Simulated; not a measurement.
# Ca2Ni2N4, r2SCAN: a self-consistent calculation at fixed positions

Program: an electronic-structure code (development build), plane waves with its own PAW datasets. The cell is a known structure type with other elements put in, at an estimated volume. It was generated, and needn't be a real material.

## Input

Lengths are in Å, energies in eV and positions fractional. Keys for the starting density, mixing and convergence are left out.

```yaml
crystal:
  lattice:
    - [3.89044775, 0.0, 0.0]
    - [0.0, 3.57083119, 0.0]
    - [0.0, 0.0, 7.45386735]
  atoms:
    - { symbol: Ca, position: [0.25, 0.75, 0.849] }
    - { symbol: Ca, position: [0.75, 0.25, 0.151] }
    - { symbol: Ni, position: [0.25, 0.75, 0.414] }
    - { symbol: Ni, position: [0.75, 0.25, 0.586] }
    - { symbol: "N", position: [0.25, 0.25, 0.5255] }
    - { symbol: "N", position: [0.75, 0.75, 0.4745] }
    - { symbol: "N", position: [0.25, 0.75, 0.1632] }
    - { symbol: "N", position: [0.75, 0.25, 0.8368] }
kpoints:
  mp_grid: { grid: [5, 5, 3], shift: [0.0, 0.0, 0.5] }
magnetization:
  spin_polarized: false
scf:
  occupations: { method: methfessel_paxton, width: 0.1682 }
  lower_state_search: "off"
hamiltonian:
  pseudopotentials: { kind: paw }
  xc: r2scan
basis:
  ecutwfc: 500
```

## Result

- Free energy: -16874.1269 eV per cell, -2109.2659 eV per atom (its zero depends on the PAW datasets)
- Energy extrapolated to zero smearing: -16874.1265 eV per cell
- Valence electrons: 76
- k-points at the start of the run: 18
- Spin: not polarised

Electrons near each atom are the smooth valence density's integral over a sphere (radii in Å: Ca 1.40, Ni 1.38, N 1.02). The spheres may overlap, only waves up to 11 Å⁻¹ are summed, and the values aren't ionic charges.

| Atom | Electrons |
|---|---|
| Ca 1 | 8.49 |
| Ca 2 | 8.49 |
| Ni 3 | 18.37 |
| Ni 4 | 18.37 |
| N 5 | 4.76 |
| N 6 | 4.76 |
| N 7 | 4.73 |
| N 8 | 4.73 |

Long-wave Fourier components of the smooth valence density, as its integral over the cell times exp(-iG·r), in electrons:

| h k l | d, Å | Re | Im |
|---|---|---|---|
| 0 0 1 | 7.454 | -23.2 | 0.00 |
| 0 0 2 | 3.727 | 13.3 | 0.00 |
| 1 0 1 | 3.449 | -9.99 | 0.00 |
| 1 0 -1 | 3.449 | 9.99 | 0.00 |
| 0 1 1 | 3.220 | 12.1 | 0.00 |
| 0 1 -1 | 3.220 | -12.1 | 0.00 |
| 1 0 2 | 2.691 | 24.7 | 0.00 |
| 1 0 -2 | 2.691 | -24.7 | 0.00 |
| 1 1 0 | 2.631 | 35.2 | 0.00 |
| 1 -1 0 | 2.631 | -35.2 | 0.00 |
| 0 1 2 | 2.578 | -27.8 | 0.00 |
| 0 1 -2 | 2.578 | 27.8 | 0.00 |
| 0 0 3 | 2.485 | -18.6 | 0.00 |
| 1 1 1 | 2.481 | -6.92 | 0.00 |

This state isn't known to be the ground state.
